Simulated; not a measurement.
# As2Ho2Ti2, a composed functional: a self-consistent calculation at fixed positions

Program: an electronic-structure code (development build), plane waves with its own PAW datasets. The cell is a known structure type with other elements put in, then strained and with its atoms displaced. It was generated, and needn't be a real material.

## Input

Lengths are in Å, energies in eV and positions fractional. Keys for the starting density, mixing and convergence are left out.

```yaml
crystal:
  lattice:
    - [4.08541, -0.004495, 0.000797]
    - [-0.004495, 4.08125, -0.000164]
    - [0.0015, -0.000309, 7.675043]
  atoms:
    - { symbol: As, position: [0.180721, 0.274251, 0.262741] }
    - { symbol: As, position: [0.739304, 0.783183, 0.77935] }
    - { symbol: Ho, position: [0.229292, 0.244974, 0.63578] }
    - { symbol: Ho, position: [0.811585, 0.777781, 0.331232] }
    - { symbol: Ti, position: [0.767333, 0.223673, 0.027383] }
    - { symbol: Ti, position: [0.25835, 0.693638, 0.991816] }
kpoints:
  mp_grid: { grid: [5, 5, 3], shift: [0.5, 0.0, 0.0] }
magnetization:
  spin_polarized: false
scf:
  occupations: { method: fermi_dirac }
  lower_state_search: "off"
hamiltonian:
  pseudopotentials: { kind: paw }
  xc: { exchange: pbe, correlation: pbe }
basis:
  ecutwfc: 420
```

## Result

- Free energy: -37349.7909 eV per cell, -6224.9652 eV per atom (its zero depends on the PAW datasets)
- Energy extrapolated to zero smearing: -37349.0893 eV per cell
- Valence electrons: 96
- k-points at the start of the run: 38
- Spin: not polarised

Electrons near each atom are the smooth valence density's integral over a sphere (radii in Å: As 1.40, Ho 1.40, Ti 1.40). The spheres may overlap, only waves up to 11 Å⁻¹ are summed, and the values aren't ionic charges.

| Atom | Electrons |
|---|---|
| As 1 | 14.43 |
| As 2 | 14.23 |
| Ho 3 | 18.95 |
| Ho 4 | 19.16 |
| Ti 5 | 10.96 |
| Ti 6 | 10.90 |

Long-wave Fourier components of the smooth valence density, as its integral over the cell times exp(-iG·r), in electrons:

| h k l | d, Å | Re | Im |
|---|---|---|---|
| 0 0 1 | 7.675 | 1.12 | -3.83 |
| 1 0 0 | 4.085 | 13.0 | 0.00 |
| 0 1 0 | 4.081 | 2.36 | -0.80 |
| 0 0 2 | 3.837 | -15.9 | 1.89 |
| 1 0 1 | 3.607 | 0.16 | -3.47 |
| 1 0 -1 | 3.606 | -8.47 | 15.0 |
| 0 1 -1 | 3.604 | -3.40 | 3.60 |
| 0 1 1 | 3.603 | -1.77 | 6.97 |
| 1 -1 0 | 2.890 | 30.6 | 11.4 |
| 1 1 0 | 2.884 | -29.7 | 6.01 |
| 1 0 2 | 2.798 | -27.7 | -2.68 |
| 1 0 -2 | 2.796 | 15.9 | -7.89 |
| 0 1 -2 | 2.796 | 25.4 | -5.71 |
| 0 1 2 | 2.796 | -31.3 | -2.90 |

This state isn't known to be the ground state.
